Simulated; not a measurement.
# Al2PbSe4, PBE: a self-consistent calculation at fixed positions

Program: an electronic-structure code (development build), plane waves with its own PAW datasets. The cell is a known structure type with other elements put in, then strained and with its atoms displaced. It was generated, and needn't be a real material.

## Input

Lengths are in Å, energies in eV and positions fractional. Keys for the starting density, mixing and convergence are left out.

```yaml
crystal:
  lattice:
    - [-0.044784, 5.823946, 0.031134]
    - [5.693948, -0.044784, -0.068502]
    - [2.889028, 2.860291, -5.446481]
  atoms:
    - { symbol: Al, position: [0.751192, 0.254682, 0.477515] }
    - { symbol: Pb, position: [0.011926, 0.005884, 0.018586] }
    - { symbol: Se, position: [0.381683, 0.375314, 0.744581] }
    - { symbol: Se, position: [0.536443, 0.089918, 0.283139] }
    - { symbol: Se, position: [0.889595, 0.836024, 0.686658] }
    - { symbol: Se, position: [0.17643, 0.596208, 0.219665] }
    - { symbol: Al, position: [0.573443, 0.481042, 0.006212] }
kpoints:
  mp_grid: { grid: [4, 4, 4], shift: [0.0, 0.0, 0.0] }
magnetization:
  spin_polarized: false
scf:
  occupations: { method: fermi_dirac, width: 0.0172 }
  lower_state_search: "off"
hamiltonian:
  pseudopotentials: { kind: paw }
  xc: pbe
basis:
  ecutwfc: 420
```

## Result

- Free energy: -34859.7806 eV per cell, -4979.9687 eV per atom (its zero depends on the PAW datasets)
- Energy extrapolated to zero smearing: -34859.7802 eV per cell
- Valence electrons: 84
- k-points at the start of the run: 36
- Spin: not polarised

Electrons near each atom are the smooth valence density's integral over a sphere (radii in Å: Al 1.40, Pb 1.40, Se 1.40). The spheres may overlap, only waves up to 11 Å⁻¹ are summed, and the values aren't ionic charges.

| Atom | Electrons |
|---|---|
| Al 1 | 1.98 |
| Pb 2 | 12.21 |
| Se 3 | 15.20 |
| Se 4 | 15.21 |
| Se 5 | 15.12 |
| Se 6 | 15.16 |
| Al 7 | 2.55 |

Long-wave Fourier components of the smooth valence density, as the integral over the cell of the density times exp(-iG·r), in electrons:

| h k l | d, Å | Re | Im |
|---|---|---|---|
| 0 0 1 | 5.426 | 4.93 | -2.14 |
| 1 0 0 | 5.154 | 2.53 | -8.32 |
| 1 0 1 | 5.109 | 1.76 | -2.17 |
| 0 1 1 | 5.091 | 1.26 | -4.94 |
| 0 1 0 | 4.992 | 6.79 | 0.47 |
| 1 -1 0 | 4.102 | 11.1 | -3.79 |
| 1 1 1 | 4.040 | 9.23 | -1.71 |
| 1 -1 -1 | 3.312 | -0.68 | -38.8 |
| 1 1 2 | 3.255 | 25.2 | -42.9 |
| 1 -1 1 | 3.234 | 10.4 | 43.7 |
| 1 1 0 | 3.225 | 1.46 | 41.4 |
| 1 0 -1 | 3.087 | 13.6 | -10.1 |
| 0 1 2 | 3.087 | 21.7 | 1.90 |
| 1 0 2 | 3.059 | 14.1 | -3.99 |

This state isn't known to be the ground state.
